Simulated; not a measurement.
# La2Al8Ru2, r2SCAN: a self-consistent calculation at fixed positions

Program: an electronic-structure code (development build), plane waves with its own PAW datasets. The cell is a known structure type with other elements put in, then strained and with its atoms displaced. It was generated, and needn't be a real material.

## Input

Lengths are in Å, energies in eV and positions fractional. Keys for the starting density, mixing and convergence are left out.

```yaml
crystal:
  lattice:
    - [7.990224, 0.065848, 0.072341]
    - [0.034904, 4.249117, -0.00614]
    - [0.065972, -0.010564, 7.146995]
  atoms:
    - { symbol: La, position: [0.246973, 0.008793, 0.394744] }
    - { symbol: La, position: [0.744791, 0.990677, 0.608261] }
    - { symbol: Al, position: [0.000758, 0.992099, 0.998639] }
    - { symbol: Al, position: [0.497314, 0.022242, 0.009618] }
    - { symbol: Al, position: [0.247665, 0.504401, 0.025898] }
    - { symbol: Al, position: [0.753457, 0.502969, 0.966653] }
    - { symbol: Ru, position: [0.243342, 0.00771, 0.822908] }
    - { symbol: Ru, position: [0.749318, 0.987659, 0.187703] }
    - { symbol: Al, position: [0.064972, 0.500558, 0.707932] }
    - { symbol: Al, position: [0.436387, 0.502131, 0.706685] }
    - { symbol: Al, position: [0.560994, 0.496838, 0.291016] }
    - { symbol: Al, position: [0.945045, 0.499289, 0.29676] }
kpoints:
  mp_grid: { grid: [3, 4, 3], shift: [0.5, 0.0, 0.0] }
magnetization:
  spin_polarized: false
scf:
  occupations: { method: fermi_dirac }
  lower_state_search: "off"
hamiltonian:
  pseudopotentials: { kind: paw }
  xc: r2scan
basis:
  ecutwfc: 500
```

## Result

- Free energy: -28640.9973 eV per cell, -2386.7498 eV per atom (its zero depends on the PAW datasets)
- Energy extrapolated to zero smearing: -28640.9056 eV per cell
- Valence electrons: 78
- k-points at the start of the run: 19
- Spin: not polarised

Electrons near each atom are the smooth valence density's integral over a sphere (radii in Å: La 1.40, Al 1.40, Ru 1.40). The spheres may overlap, only waves up to 11 Å⁻¹ are summed, and the values aren't ionic charges.

| Atom | Electrons |
|---|---|
| La 1 | 8.20 |
| La 2 | 8.20 |
| Al 3 | 2.43 |
| Al 4 | 2.28 |
| Al 5 | 2.21 |
| Al 6 | 2.13 |
| Ru 7 | 15.47 |
| Ru 8 | 15.40 |
| Al 9 | 2.05 |
| Al 10 | 2.02 |
| Al 11 | 2.03 |
| Al 12 | 2.01 |

Long-wave Fourier components of the smooth valence density, as its integral over the cell times exp(-iG·r), in electrons:

| h k l | d, Å | Re | Im |
|---|---|---|---|
| 1 0 0 | 7.988 | 0.55 | -0.23 |
| 0 0 1 | 7.146 | 4.62 | -0.27 |
| 1 0 1 | 5.375 | 17.6 | -0.32 |
| 1 0 -1 | 5.278 | -16.8 | -1.20 |
| 0 1 0 | 4.249 | 32.0 | 0.32 |
| 2 0 0 | 3.994 | -32.5 | -1.80 |
| 1 1 0 | 3.777 | -1.77 | 0.21 |
| 1 -1 0 | 3.726 | 2.41 | -0.12 |
| 0 1 -1 | 3.657 | 1.30 | 0.36 |
| 0 1 1 | 3.647 | 3.10 | -0.27 |
| 0 0 2 | 3.573 | -12.1 | 0.97 |
| 2 0 1 | 3.514 | -1.11 | 0.07 |
| 2 0 -1 | 3.460 | -2.74 | -0.12 |
| 1 1 1 | 3.347 | 13.1 | 0.17 |

This state isn't known to be the ground state.
